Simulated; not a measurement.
# TmHg3, PBE: a self-consistent calculation at fixed positions

Program: an electronic-structure code (development build), plane waves with its own PAW datasets. The cell is a known structure type with other elements put in, then strained and with its atoms displaced. It was generated, and needn't be a real material.

## Input

Lengths are in Å, energies in eV and positions fractional. Keys for the starting density, mixing and convergence are left out.

```yaml
crystal:
  lattice:
    - [4.533232, 0.023109, 0.019491]
    - [0.023109, 4.65395, 0.061304]
    - [0.019491, 0.061304, 4.551101]
  atoms:
    - { symbol: Tm, position: [0.0546, 0.009033, 0.95367] }
    - { symbol: Hg, position: [0.980321, 0.503243, 0.466574] }
    - { symbol: Hg, position: [0.481046, 0.969715, 0.492776] }
    - { symbol: Hg, position: [0.546603, 0.55146, 0.993541] }
kpoints:
  mp_grid: { grid: [4, 4, 4], shift: [0.0, 0.5, 0.5] }
magnetization:
  spin_polarized: false
scf:
  occupations: { method: fermi_dirac }
  lower_state_search: "off"
hamiltonian:
  pseudopotentials: { kind: paw }
  xc: pbe
basis:
  ecutwfc: 420
```

## Result

- Free energy: -54352.9367 eV per cell, -13588.2342 eV per atom (its zero depends on the PAW datasets)
- Energy extrapolated to zero smearing: -54352.7383 eV per cell
- Valence electrons: 83
- k-points at the start of the run: 32
- Spin: not polarised

Electrons near each atom are the smooth valence density's integral over a sphere (radii in Å: Tm 1.40, Hg 1.40). The spheres may overlap, only waves up to 11 Å⁻¹ are summed, and the values aren't ionic charges.

| Atom | Electrons |
|---|---|
| Tm 1 | 20.85 |
| Hg 2 | 18.61 |
| Hg 3 | 18.64 |
| Hg 4 | 18.63 |

Long-wave Fourier components of the smooth valence density, as its integral over the cell times exp(-iG·r), in electrons:

| h k l | d, Å | Re | Im |
|---|---|---|---|
| 0 1 0 | 4.652 | 3.38 | 7.45 |
| 0 0 1 | 4.550 | 2.41 | 2.04 |
| 1 0 0 | 4.533 | 2.43 | -1.71 |
| 0 1 1 | 3.297 | 3.36 | 7.05 |
| 1 1 0 | 3.263 | 0.10 | -19.6 |
| 1 -1 0 | 3.231 | 2.63 | -5.23 |
| 1 0 1 | 3.225 | 4.11 | 0.29 |
| 0 1 -1 | 3.211 | 2.86 | -5.77 |
| 1 0 -1 | 3.198 | 0.72 | -3.25 |
| 1 1 1 | 2.683 | 45.4 | -0.36 |
| 1 -1 -1 | 2.650 | 45.5 | -10.1 |
| 1 1 -1 | 2.621 | 41.4 | -14.3 |
| 1 -1 1 | 2.619 | 46.7 | 4.39 |
| 0 2 0 | 2.326 | 39.4 | -4.12 |

This state isn't known to be the ground state.
